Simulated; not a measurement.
# Sb4Er2Ni8, a composed functional: a self-consistent calculation at fixed positions

Program: an electronic-structure code (development build), plane waves with its own PAW datasets. The cell is a known structure type with other elements put in, at an estimated volume. It was generated, and needn't be a real material.

## Input

Lengths are in Å, energies in eV and positions fractional. Keys for the starting density, mixing and convergence are left out.

```yaml
crystal:
  lattice:
    - [7.485342, 0.0, 0.0]
    - [0.0, 7.485342, 0.0]
    - [0.0, 0.0, 3.897436]
  atoms:
    - { symbol: Sb, position: [0.216, 0.784, 0.0] }
    - { symbol: Sb, position: [0.716, 0.716, 0.5] }
    - { symbol: Sb, position: [0.784, 0.216, 0.0] }
    - { symbol: Sb, position: [0.284, 0.284, 0.5] }
    - { symbol: Er, position: [0.0, 0.0, 0.5] }
    - { symbol: Er, position: [0.5, 0.5, 0.0] }
    - { symbol: Ni, position: [0.3482, 0.0926, 0.0] }
    - { symbol: Ni, position: [0.4074, 0.8482, 0.5] }
    - { symbol: Ni, position: [0.6518, 0.9074, 0.0] }
    - { symbol: Ni, position: [0.5926, 0.1518, 0.5] }
    - { symbol: Ni, position: [0.8482, 0.4074, 0.5] }
    - { symbol: Ni, position: [0.9074, 0.6518, 0.0] }
    - { symbol: Ni, position: [0.1518, 0.5926, 0.5] }
    - { symbol: Ni, position: [0.0926, 0.3482, 0.0] }
kpoints:
  mp_grid: { grid: [3, 3, 5], shift: [0.5, 0.5, 0.0] }
magnetization:
  spin_polarized: false
scf:
  occupations: { method: fermi_dirac }
  lower_state_search: "off"
hamiltonian:
  pseudopotentials: { kind: paw }
  xc: { exchange: { pbe: 0.44, rpbe: 0.56 }, correlation: lyp }
basis:
  ecutwfc: 420
```

## Result

- Free energy: -96853.2375 eV per cell, -6918.0884 eV per atom (its zero depends on the PAW datasets)
- Energy extrapolated to zero smearing: -96852.5815 eV per cell
- Valence electrons: 248
- k-points at the start of the run: 9
- Spin: not polarised

Electrons near each atom are the smooth valence density's integral over a sphere (radii in Å: Sb 1.40, Er 1.40, Ni 1.38). The spheres may overlap, only waves up to 11 Å⁻¹ are summed, and the values aren't ionic charges.

| Atom | Electrons |
|---|---|
| Sb 1 | 13.59 |
| Sb 2 | 13.59 |
| Sb 3 | 13.59 |
| Sb 4 | 13.59 |
| Er 5 | 20.13 |
| Er 6 | 20.13 |
| Ni 7 | 17.86 |
| Ni 8 | 17.86 |
| Ni 9 | 17.86 |
| Ni 10 | 17.86 |
| Ni 11 | 17.86 |
| Ni 12 | 17.86 |
| Ni 13 | 17.86 |
| Ni 14 | 17.86 |

Long-wave Fourier components of the smooth valence density, as its integral over the cell times exp(-iG·r), in electrons:

| h k l | d, Å | Re | Im |
|---|---|---|---|
| 1 1 0 | 5.293 | -23.3 | 0.00 |
| 1 -1 0 | 5.293 | -23.3 | 0.00 |
| 0 2 0 | 3.743 | -1.15 | 0.00 |
| 2 0 0 | 3.743 | -1.15 | 0.00 |
| 0 1 1 | 3.457 | -8.27 | 0.00 |
| 0 1 -1 | 3.457 | -8.27 | 0.00 |
| 1 0 1 | 3.457 | -8.27 | 0.00 |
| 1 0 -1 | 3.457 | -8.27 | 0.00 |
| 1 2 0 | 3.348 | 2.42 | 0.00 |
| 1 -2 0 | 3.348 | -2.42 | 0.00 |
| 2 1 0 | 3.348 | 2.42 | 0.00 |
| 2 -1 0 | 3.348 | -2.42 | 0.00 |
| 1 1 1 | 3.138 | -14.8 | 0.00 |
| 1 1 -1 | 3.138 | -14.8 | 0.00 |

This state isn't known to be the ground state.
